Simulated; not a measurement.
# Cs2Gd2Mn2Se6, r2SCAN: a self-consistent calculation at fixed positions

Program: an electronic-structure code (development build), plane waves with its own PAW datasets. The cell matches entry 4327364 of the Crystallography Open Database, at 1.028 times its volume per atom.

## Input

Lengths are in Å, energies in eV and positions fractional. Keys for the starting density, mixing and convergence are left out.

```yaml
crystal:
  lattice:
    - [4.275095, 0.0, 0.0]
    - [2.137548, -7.95417, 0.0]
    - [0.0, 0.0, -11.242123]
  atoms:
    - { symbol: Cs, position: [0.73992, 0.52016, 0.75] }
    - { symbol: Cs, position: [0.26008, 0.47984, 0.25] }
    - { symbol: Gd, position: [0.0, 0.0, 0.0] }
    - { symbol: Gd, position: [0.0, 0.0, 0.5] }
    - { symbol: Mn, position: [0.45994, 0.08012, 0.75] }
    - { symbol: Mn, position: [0.54006, 0.91988, 0.25] }
    - { symbol: Se, position: [0.38003, 0.23994, 0.94435] }
    - { symbol: Se, position: [0.61997, 0.76006, 0.44435] }
    - { symbol: Se, position: [0.61997, 0.76006, 0.05565] }
    - { symbol: Se, position: [0.38003, 0.23994, 0.55565] }
    - { symbol: Se, position: [0.0541, 0.8918, 0.75] }
    - { symbol: Se, position: [0.9459, 0.1082, 0.25] }
kpoints:
  mp_grid: { grid: [4, 3, 2], shift: [0.0, 0.5, 0.0] }
magnetization:
  spin_polarized: false
scf:
  occupations: { method: fermi_dirac }
  lower_state_search: standard
hamiltonian:
  pseudopotentials: { kind: paw }
  xc: r2scan
basis:
  ecutwfc: 500
```

## Result

- Free energy: -70738.0573 eV per cell, -5894.8381 eV per atom (its zero depends on the PAW datasets)
- Energy extrapolated to zero smearing: -70737.8401 eV per cell
- Valence electrons: 180
- k-points at the start of the run: 14
- Spin: not polarised

Electrons near each atom are the smooth valence density's integral over a sphere (radii in Å: Cs 1.40, Gd 1.40, Mn 1.40, Se 1.40). The spheres may overlap, only waves up to 11 Å⁻¹ are summed, and the values aren't ionic charges.

| Atom | Electrons |
|---|---|
| Cs 1 | 6.69 |
| Cs 2 | 6.69 |
| Gd 3 | 15.74 |
| Gd 4 | 15.74 |
| Mn 5 | 14.16 |
| Mn 6 | 14.16 |
| Se 7 | 15.07 |
| Se 8 | 15.07 |
| Se 9 | 15.07 |
| Se 10 | 15.07 |
| Se 11 | 15.08 |
| Se 12 | 15.08 |

Long-wave Fourier components of the smooth valence density, as its integral over the cell times exp(-iG·r), in electrons:

| h k l | d, Å | Re | Im |
|---|---|---|---|
| 0 1 0 | 7.954 | 69.7 | 0.00 |
| 0 1 1 | 6.493 | 13.1 | 0.00 |
| 0 1 -1 | 6.493 | -13.1 | 0.00 |
| 0 0 2 | 5.621 | 6.09 | 0.00 |
| 0 1 2 | 4.590 | -2.12 | 0.00 |
| 0 1 -2 | 4.590 | -2.12 | 0.00 |
| 1 0 0 | 4.129 | -11.4 | 0.00 |
| 1 1 0 | 4.129 | -11.4 | 0.00 |
| 0 2 0 | 3.977 | 1.99 | 0.00 |
| 1 0 1 | 3.876 | 17.1 | 0.00 |
| 1 0 -1 | 3.876 | -17.1 | 0.00 |
| 1 1 1 | 3.876 | -17.1 | 0.00 |
| 1 1 -1 | 3.876 | 17.1 | 0.00 |
| 0 2 1 | 3.749 | -0.39 | 0.00 |

This state isn't known to be the ground state.
